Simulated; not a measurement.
# Ge3Li3Cd3, PBE: a self-consistent calculation at fixed positions

Program: an electronic-structure code (development build), plane waves with its own PAW datasets. The cell is a known structure type with other elements put in, then strained and with its atoms displaced. It was generated, and needn't be a real material.

## Input

Lengths are in Å, energies in eV and positions fractional. Keys for the starting density, mixing and convergence are left out.

```yaml
crystal:
  lattice:
    - [6.735478, -0.000402, 0.000165]
    - [-3.368087, 5.83401, 8.1e-05]
    - [9.7e-05, 0.000111, 3.953673]
  atoms:
    - { symbol: Ge, position: [0.002374, 0.998253, 0.014806] }
    - { symbol: Li, position: [0.598457, 0.025274, 0.986322] }
    - { symbol: Li, position: [0.397463, 0.388832, 0.00462] }
    - { symbol: Li, position: [0.016547, 0.605679, 0.971869] }
    - { symbol: Ge, position: [0.336719, 0.649738, 0.473159] }
    - { symbol: Ge, position: [0.64838, 0.344882, 0.514382] }
    - { symbol: Cd, position: [0.265642, 0.010492, 0.477216] }
    - { symbol: Cd, position: [0.74896, 0.736984, 0.466125] }
    - { symbol: Cd, position: [0.944661, 0.194853, 0.527058] }
kpoints:
  mp_grid: { grid: [3, 3, 5], shift: [0.0, 0.0, 0.0] }
magnetization:
  spin_polarized: false
scf:
  occupations: { method: fermi_dirac }
  lower_state_search: "off"
hamiltonian:
  pseudopotentials: { kind: paw }
  xc: pbe
basis:
  ecutwfc: 420
```

## Result

- Free energy: -38261.3963 eV per cell, -4251.2663 eV per atom (its zero depends on the PAW datasets)
- Energy extrapolated to zero smearing: -38261.3366 eV per cell
- Valence electrons: 111
- k-points at the start of the run: 23
- Spin: not polarised

Electrons near each atom are the smooth valence density's integral over a sphere (radii in Å: Ge 1.40, Li 1.40, Cd 1.40). The spheres may overlap, only waves up to 11 Å⁻¹ are summed, and the values aren't ionic charges.

| Atom | Electrons |
|---|---|
| Ge 1 | 13.33 |
| Li 2 | 2.70 |
| Li 3 | 2.81 |
| Li 4 | 2.64 |
| Ge 5 | 12.86 |
| Ge 6 | 13.14 |
| Cd 7 | 19.03 |
| Cd 8 | 19.13 |
| Cd 9 | 19.05 |

Long-wave Fourier components of the smooth valence density, as its integral over the cell times exp(-iG·r), in electrons:

| h k l | d, Å | Re | Im |
|---|---|---|---|
| 0 1 0 | 5.834 | 18.9 | -0.78 |
| 1 -1 0 | 5.834 | 18.8 | -2.29 |
| 1 0 0 | 5.833 | 11.8 | 4.98 |
| 0 0 1 | 3.954 | -50.6 | -4.28 |
| 1 -2 0 | 3.368 | 12.3 | -20.1 |
| 1 1 0 | 3.368 | 21.1 | -20.7 |
| 2 -1 0 | 3.368 | 9.64 | 27.3 |
| 0 1 1 | 3.273 | 10.0 | -1.20 |
| 1 -1 1 | 3.273 | 0.45 | -3.14 |
| 1 0 1 | 3.273 | 6.29 | -2.52 |
| 1 -1 -1 | 3.273 | 4.73 | 4.93 |
| 0 1 -1 | 3.273 | -4.07 | 1.75 |
| 1 0 -1 | 3.273 | 10.6 | -6.75 |
| 0 2 0 | 2.917 | -4.58 | -12.9 |

This state isn't known to be the ground state.
